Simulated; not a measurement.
# Fe2Rb2S4, PBE +U: a self-consistent calculation at fixed positions

Program: an electronic-structure code (development build), plane waves with its own PAW datasets. The cell is strained, with displaced atoms. It was generated, and needn't be a real material.

## Input

Lengths are in Å, energies in eV and positions fractional. Keys for the starting density, mixing and convergence are left out.

```yaml
crystal:
  lattice:
    - [3.823469, 6.010634, 0.092164]
    - [3.710196, -5.940861, -0.154496]
    - [2.168414, -0.086387, -5.159636]
  atoms:
    - { symbol: Fe, position: [0.020887, 0.019088, 0.73602] }
    - { symbol: Fe, position: [0.009274, 0.97786, 0.249227] }
    - { symbol: Rb, position: [0.379153, 0.640771, 0.773971] }
    - { symbol: Rb, position: [0.651245, 0.346377, 0.247297] }
    - { symbol: S, position: [0.327564, 0.099609, 0.852306] }
    - { symbol: S, position: [0.909577, 0.688132, 0.600466] }
    - { symbol: S, position: [0.70768, 0.900987, 0.124727] }
    - { symbol: S, position: [0.108406, 0.297885, 0.383792] }
kpoints:
  mp_grid: { grid: [3, 3, 4], shift: [0.5, 0.5, 0.0] }
magnetization:
  spin_polarized: true
scf:
  occupations: { method: methfessel_paxton, width: 0.2306 }
hamiltonian:
  pseudopotentials: { kind: paw }
  xc: pbe
  hubbard:
    projectors: all-electron-ortho-atomic
    sites: [{ species: Fe, l: d, u_eff: 4.09 }]
    double_counting: amf
basis:
  ecutwfc: 420
```

## Result

- Free energy: -19111.7458 eV per cell, -2388.9682 eV per atom (its zero depends on the PAW datasets)
- Energy extrapolated to zero smearing: -19111.7500 eV per cell
- Valence electrons: 74
- k-points at the start of the run: 19
- Spin: collinear
- Total spin moment of the cell: about 0.0 μB

Electrons near each atom are the smooth valence density's integral over a sphere (radii in Å: Fe 1.40, Rb 1.40, S 1.32). The spheres may overlap, only waves up to 11 Å⁻¹ are summed, and the values aren't ionic charges. The spin moments are the program's own, from other spheres that don't overlap.

| Atom | Electrons | Spin moment, μB |
|---|---|---|
| Fe 1 | 15.51 | -0.05 |
| Fe 2 | 15.54 | 0.02 |
| Rb 3 | 7.45 | 0.00 |
| Rb 4 | 7.45 | 0.00 |
| S 5 | 5.27 | 0.04 |
| S 6 | 5.30 | -0.04 |
| S 7 | 5.28 | 0.07 |
| S 8 | 5.34 | -0.03 |

Long-wave Fourier components of the smooth valence density, as its integral over the cell times exp(-iG·r), in electrons:

| h k l | d, Å | Re | Im |
|---|---|---|---|
| 1 0 0 | 6.075 | 23.8 | -1.88 |
| 1 -1 0 | 5.971 | 30.8 | -3.13 |
| 0 1 0 | 5.901 | 24.7 | -0.22 |
| 0 0 1 | 5.138 | -1.19 | -0.04 |
| 0 1 1 | 4.824 | -2.52 | 0.74 |
| 1 0 1 | 4.764 | 3.74 | -1.51 |
| 1 -1 -1 | 3.977 | 1.36 | 0.82 |
| 1 -1 1 | 3.817 | -4.34 | 1.95 |
| 1 1 1 | 3.605 | 5.62 | -0.23 |
| 2 -1 0 | 3.501 | 30.9 | -6.15 |
| 1 1 0 | 3.459 | 22.9 | -1.90 |
| 1 0 -1 | 3.412 | -17.4 | 1.81 |
| 1 -2 0 | 3.401 | 30.4 | -3.78 |
| 0 1 -1 | 3.329 | 8.80 | 0.87 |

This state isn't known to be the ground state.
